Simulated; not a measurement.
# B2Au, RPBE: a self-consistent calculation at fixed positions

Program: an electronic-structure code (development build), plane waves with its own PAW datasets. The cell matches entry 1510576 of the Crystallography Open Database, at 1.015 times its volume per atom.

## Input

Lengths are in Å, energies in eV and positions fractional. Keys for the starting density, mixing and convergence are left out.

```yaml
crystal:
  lattice:
    - [3.156075, 0.0, 0.0]
    - [-1.578038, 2.733242, 0.0]
    - [0.0, 0.0, 3.538021]
  atoms:
    - { symbol: B, position: [0.3333, 0.6667, 0.5] }
    - { symbol: B, position: [0.6666, 0.3333, 0.5] }
    - { symbol: Au, position: [0.0, 0.0, 0.0] }
kpoints:
  mp_grid: { grid: [7, 7, 5], shift: [0.0, 0.0, 0.5] }
magnetization:
  spin_polarized: false
scf:
  occupations: { method: fermi_dirac }
  lower_state_search: "off"
hamiltonian:
  pseudopotentials: { kind: paw }
  xc: rpbe
basis:
  ecutwfc: 420
```

## Result

- Free energy: -13475.0196 eV per cell, -4491.6732 eV per atom (its zero depends on the PAW datasets)
- Energy extrapolated to zero smearing: -13474.9995 eV per cell
- Valence electrons: 25
- k-points at the start of the run: 48
- Spin: not polarised

Electrons near each atom are the smooth valence density's integral over a sphere (radii in Å: B 1.15, Au 1.40). The spheres may overlap, only waves up to 11 Å⁻¹ are summed, and the values aren't ionic charges.

| Atom | Electrons |
|---|---|
| B 1 | 3.06 |
| B 2 | 3.06 |
| Au 3 | 17.96 |

Long-wave Fourier components of the smooth valence density, as its integral over the cell times exp(-iG·r), in electrons:

| h k l | d, Å | Re | Im |
|---|---|---|---|
| 0 0 1 | 3.538 | 9.76 | 0.00 |
| 0 1 0 | 2.733 | 9.56 | 0.00 |
| 1 0 0 | 2.733 | 9.56 | 0.00 |
| 1 -1 0 | 2.733 | 9.56 | 0.00 |
| 0 1 1 | 2.163 | 8.68 | 0.00 |
| 0 1 -1 | 2.163 | 8.68 | 0.00 |
| 1 0 1 | 2.163 | 8.68 | 0.00 |
| 1 0 -1 | 2.163 | 8.68 | 0.00 |
| 1 -1 1 | 2.163 | 8.68 | 0.00 |
| 1 -1 -1 | 2.163 | 8.68 | 0.00 |
| 0 0 2 | 1.769 | 6.40 | 0.00 |
| 1 1 0 | 1.578 | 4.35 | 0.00 |
| 1 -2 0 | 1.578 | 4.35 | 0.00 |
| 2 -1 0 | 1.578 | 4.36 | 0.00 |

This state isn't known to be the ground state.
